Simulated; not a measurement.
# KCoS2O8, a composed functional: a self-consistent calculation at fixed positions

Program: an electronic-structure code (development build), plane waves with its own PAW datasets. The cell is a known structure type with other elements put in, at an estimated volume. It was generated, and needn't be a real material.

## Input

Lengths are in Å, energies in eV and positions fractional. Keys for the starting density, mixing and convergence are left out.

```yaml
crystal:
  lattice:
    - [4.66303968, 0.0, 0.0]
    - [-2.33152034, 4.03831564, 0.0]
    - [0.0, 0.0, 7.88733487]
  atoms:
    - { symbol: K, position: [0.0, 0.0, 0.0] }
    - { symbol: Co, position: [0.0, 0.0, 0.5] }
    - { symbol: S, position: [0.3333, 0.6667, 0.222] }
    - { symbol: S, position: [0.6667, 0.3333, 0.778] }
    - { symbol: O, position: [0.3333, 0.6667, 0.016] }
    - { symbol: O, position: [0.6667, 0.3333, 0.984] }
    - { symbol: O, position: [0.328, 0.344, 0.317] }
    - { symbol: O, position: [0.656, 0.984, 0.317] }
    - { symbol: O, position: [0.016, 0.672, 0.317] }
    - { symbol: O, position: [0.344, 0.328, 0.683] }
    - { symbol: O, position: [0.984, 0.656, 0.683] }
    - { symbol: O, position: [0.672, 0.016, 0.683] }
kpoints:
  mp_grid: { grid: [5, 5, 3], shift: [0.0, 0.0, 0.0] }
magnetization:
  spin_polarized: false
scf:
  occupations: { method: fermi_dirac, width: 0.0389 }
  lower_state_search: "off"
hamiltonian:
  pseudopotentials: { kind: paw }
  xc: { exchange: rpbe, correlation: none }
basis:
  ecutwfc: 420
```

## Result

- Free energy: -12877.2792 eV per cell, -1073.1066 eV per atom (its zero depends on the PAW datasets)
- Energy extrapolated to zero smearing: -12877.2791 eV per cell
- Valence electrons: 86
- k-points at the start of the run: 24
- Spin: not polarised

Electrons near each atom are the smooth valence density's integral over a sphere (radii in Å: K 1.40, Co 1.39, S 1.32, O 0.95). The spheres may overlap, only waves up to 11 Å⁻¹ are summed, and the values aren't ionic charges.

| Atom | Electrons |
|---|---|
| K 1 | 7.92 |
| Co 2 | 16.15 |
| S 3 | 7.25 |
| S 4 | 7.25 |
| O 5 | 5.68 |
| O 6 | 5.68 |
| O 7 | 5.65 |
| O 8 | 5.65 |
| O 9 | 5.65 |
| O 10 | 5.65 |
| O 11 | 5.65 |
| O 12 | 5.65 |

Long-wave Fourier components of the smooth valence density, as its integral over the cell times exp(-iG·r), in electrons:

| h k l | d, Å | Re | Im |
|---|---|---|---|
| 0 0 1 | 7.887 | -8.85 | 0.00 |
| 0 1 0 | 4.038 | 11.4 | 0.00 |
| 1 0 0 | 4.038 | 11.4 | 0.00 |
| 1 -1 0 | 4.038 | 11.4 | 0.00 |
| 0 0 2 | 3.944 | 3.62 | 0.00 |
| 0 1 1 | 3.595 | -5.56 | 0.00 |
| 0 1 -1 | 3.595 | -19.8 | 0.00 |
| 1 0 1 | 3.595 | -19.8 | 0.00 |
| 1 0 -1 | 3.595 | -5.56 | 0.00 |
| 1 -1 1 | 3.595 | -5.57 | 0.00 |
| 1 -1 -1 | 3.595 | -19.8 | 0.00 |
| 0 1 2 | 2.821 | 16.3 | 0.00 |
| 0 1 -2 | 2.821 | 12.8 | 0.00 |
| 1 0 2 | 2.821 | 12.8 | 0.00 |

This state isn't known to be the ground state.
